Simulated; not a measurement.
# Cs2PtBr6, a composed functional: a self-consistent calculation at fixed positions

Program: an electronic-structure code (development build), plane waves with its own PAW datasets. The cell is a known structure type with other elements put in, then strained and with its atoms displaced. It was generated, and needn't be a real material.

## Input

Lengths are in Å, energies in eV and positions fractional. Keys for the starting density, mixing and convergence are left out.

```yaml
crystal:
  lattice:
    - [-0.03442, 5.215177, 5.265152]
    - [5.274008, -0.039622, 5.270354]
    - [5.266342, 5.212713, -0.031956]
  atoms:
    - { symbol: Cs, position: [0.254127, 0.27349, 0.25499] }
    - { symbol: Cs, position: [0.769172, 0.713865, 0.749647] }
    - { symbol: Pt, position: [0.980675, 0.007922, 0.010971] }
    - { symbol: Br, position: [0.770652, 0.228637, 0.222737] }
    - { symbol: Br, position: [0.254288, 0.738412, 0.251944] }
    - { symbol: Br, position: [0.262086, 0.734353, 0.77112] }
    - { symbol: Br, position: [0.759453, 0.238198, 0.750127] }
    - { symbol: Br, position: [0.234416, 0.246462, 0.756096] }
    - { symbol: Br, position: [0.757006, 0.771691, 0.234551] }
kpoints:
  mp_grid: { grid: [3, 3, 3], shift: [0.0, 0.5, 0.0] }
magnetization:
  spin_polarized: false
scf:
  occupations: { method: fermi_dirac }
  lower_state_search: "off"
hamiltonian:
  pseudopotentials: { kind: paw }
  xc: { exchange: rpw86, correlation: pbe }
basis:
  ecutwfc: 420
```

## Result

- Free energy: -40967.8936 eV per cell, -4551.9882 eV per atom (its zero depends on the PAW datasets)
- Energy extrapolated to zero smearing: -40967.8899 eV per cell
- Valence electrons: 78
- k-points at the start of the run: 14
- Spin: not polarised

Electrons near each atom are the smooth valence density's integral over a sphere (radii in Å: Cs 1.40, Pt 1.40, Br 1.40). The spheres may overlap, only waves up to 11 Å⁻¹ are summed, and the values aren't ionic charges.

| Atom | Electrons |
|---|---|
| Cs 1 | 6.68 |
| Cs 2 | 6.68 |
| Pt 3 | 16.95 |
| Br 4 | 6.24 |
| Br 5 | 6.00 |
| Br 6 | 6.01 |
| Br 7 | 6.04 |
| Br 8 | 6.04 |
| Br 9 | 6.11 |

Long-wave Fourier components of the smooth valence density, as its integral over the cell times exp(-iG·r), in electrons:

| h k l | d, Å | Re | Im |
|---|---|---|---|
| 0 1 0 | 6.104 | 14.3 | -0.83 |
| 1 0 0 | 6.095 | 17.4 | 1.69 |
| 0 0 1 | 6.091 | 17.8 | -0.94 |
| 1 1 1 | 6.042 | 20.3 | 0.01 |
| 0 1 1 | 5.287 | 13.6 | -3.09 |
| 1 1 0 | 5.284 | 13.5 | 2.25 |
| 1 0 1 | 5.234 | 13.1 | 2.08 |
| 1 0 -1 | 3.747 | 13.1 | 2.61 |
| 1 -1 0 | 3.735 | 12.9 | 4.56 |
| 0 1 -1 | 3.732 | 13.0 | 1.49 |
| 1 2 1 | 3.728 | 12.8 | -0.63 |
| 2 1 1 | 3.705 | 12.9 | -0.03 |
| 1 1 2 | 3.705 | 13.2 | -1.67 |
| 1 -1 -1 | 3.195 | 8.66 | 3.16 |

This state isn't known to be the ground state.
